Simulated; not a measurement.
# Se2Lu2F2, BLYP: a self-consistent calculation at fixed positions

Program: an electronic-structure code (development build), plane waves with its own PAW datasets. The cell is a known structure type with other elements put in, at an estimated volume, with no exact symmetry. It was generated, and needn't be a real material.

## Input

Lengths are in Å, energies in eV and positions fractional. Keys for the starting density, mixing and convergence are left out.

```yaml
crystal:
  lattice:
    - [4.12612074, -0.01726634, 0.0356772]
    - [-2.07801279, 3.6522741, 0.05413372]
    - [-1.99435167, 1.39483833, 8.27573981]
  atoms:
    - { symbol: Se, position: [0.419334, 0.629232, 0.161967] }
    - { symbol: Se, position: [0.568211, 0.406175, 0.803749] }
    - { symbol: Lu, position: [0.458906, 0.418377, 0.505497] }
    - { symbol: F, position: [0.161958, 0.929963, 0.441997] }
    - { symbol: F, position: [0.861366, 0.135181, 0.514424] }
    - { symbol: Lu, position: [0.969481, 0.927351, 0.030876] }
kpoints:
  mp_grid: { grid: [5, 5, 2], shift: [0.5, 0.0, 0.5] }
magnetization:
  spin_polarized: false
scf:
  occupations: { method: fermi_dirac }
  lower_state_search: "off"
hamiltonian:
  pseudopotentials: { kind: paw }
  xc: blyp
basis:
  ecutwfc: 420
```

## Result

- Free energy: -42102.8486 eV per cell, -7017.1414 eV per atom (its zero depends on the PAW datasets)
- Energy extrapolated to zero smearing: -42102.8486 eV per cell
- Valence electrons: 96
- k-points at the start of the run: 25
- Spin: not polarised

Electrons near each atom are the smooth valence density's integral over a sphere (radii in Å: Se 1.40, Lu 1.40, F 0.96). The spheres may overlap, only waves up to 11 Å⁻¹ are summed, and the values aren't ionic charges.

| Atom | Electrons |
|---|---|
| Se 1 | 15.44 |
| Se 2 | 15.20 |
| Lu 3 | 23.08 |
| F 4 | 6.78 |
| F 5 | 6.74 |
| Lu 6 | 22.96 |

Long-wave Fourier components of the smooth valence density, as its integral over the cell times exp(-iG·r), in electrons:

| h k l | d, Å | Re | Im |
|---|---|---|---|
| 0 0 1 | 8.264 | -0.58 | -4.02 |
| 0 0 2 | 4.132 | 33.0 | -9.33 |
| 0 1 0 | 3.582 | -8.64 | -0.80 |
| 1 -1 -1 | 3.568 | -12.8 | 2.06 |
| 1 0 0 | 3.557 | -14.5 | -2.55 |
| 0 1 1 | 3.533 | 33.1 | 14.0 |
| 1 -1 0 | 3.456 | 44.7 | -8.08 |
| 1 0 -1 | 3.404 | 30.6 | 13.1 |
| 1 0 1 | 3.146 | 8.57 | 0.73 |
| 1 -1 -2 | 3.121 | 7.95 | 1.07 |
| 0 1 -1 | 3.085 | -0.76 | 27.6 |
| 0 1 2 | 2.993 | 28.1 | -3.56 |
| 1 -1 1 | 2.909 | 17.5 | 2.24 |
| 1 0 -2 | 2.853 | 18.8 | -0.31 |

This state isn't known to be the ground state.
